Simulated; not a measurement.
# Rh2P2Cu, a composed functional: a self-consistent calculation at fixed positions

Program: an electronic-structure code (development build), plane waves with its own PAW datasets. The cell is a known structure type with other elements put in, at an estimated volume. It was generated, and needn't be a real material.

## Input

Lengths are in Å, energies in eV and positions fractional. Keys for the starting density, mixing and convergence are left out.

```yaml
crystal:
  lattice:
    - [0.0, 3.701149, 0.0]
    - [3.701149, 0.0, 0.0]
    - [1.850575, 1.850575, -4.445219]
  atoms:
    - { symbol: Rh, position: [0.75, 0.25, 0.5] }
    - { symbol: Rh, position: [0.25, 0.75, 0.5] }
    - { symbol: P, position: [0.375, 0.375, 0.25] }
    - { symbol: P, position: [0.625, 0.625, 0.75] }
    - { symbol: Cu, position: [0.0, 0.0, 0.0] }
kpoints:
  mp_grid: { grid: [5, 5, 4], shift: [0.0, 0.0, 0.5] }
magnetization:
  spin_polarized: false
scf:
  occupations: { method: fermi_dirac }
  lower_state_search: "off"
hamiltonian:
  pseudopotentials: { kind: paw }
  xc: { exchange: { rpw86: 0.78, slater: 0.22 }, correlation: pbesol }
basis:
  ecutwfc: 420
```

## Result

- Free energy: -20960.1237 eV per cell, -4192.0247 eV per atom (its zero depends on the PAW datasets)
- Energy extrapolated to zero smearing: -20960.0900 eV per cell
- Valence electrons: 63
- k-points at the start of the run: 30
- Spin: not polarised

Electrons near each atom are the smooth valence density's integral over a sphere (radii in Å: Rh 1.40, P 1.39, Cu 1.40). The spheres may overlap, only waves up to 11 Å⁻¹ are summed, and the values aren't ionic charges.

| Atom | Electrons |
|---|---|
| Rh 1 | 17.41 |
| Rh 2 | 17.41 |
| P 3 | 6.13 |
| P 4 | 6.13 |
| Cu 5 | 18.42 |

Long-wave Fourier components of the smooth valence density, as its integral over the cell times exp(-iG·r), in electrons:

| h k l | d, Å | Re | Im |
|---|---|---|---|
| 0 0 1 | 4.445 | -10.5 | 0.00 |
| 1 0 1 | 3.417 | 12.2 | 0.00 |
| 0 1 0 | 3.417 | 12.2 | 0.00 |
| 0 1 1 | 3.417 | 12.2 | 0.00 |
| 1 0 0 | 3.417 | 12.2 | 0.00 |
| 1 1 1 | 2.617 | -2.80 | 0.00 |
| 1 -1 0 | 2.617 | -2.80 | 0.00 |
| 0 1 2 | 2.313 | 13.9 | 0.00 |
| 0 1 -1 | 2.313 | 13.9 | 0.00 |
| 1 0 2 | 2.313 | 13.9 | 0.00 |
| 1 0 -1 | 2.313 | 13.9 | 0.00 |
| 1 1 2 | 2.255 | 28.3 | 0.00 |
| 1 1 0 | 2.255 | 28.3 | 0.00 |
| 1 -1 1 | 2.255 | 28.3 | 0.00 |

This state isn't known to be the ground state.
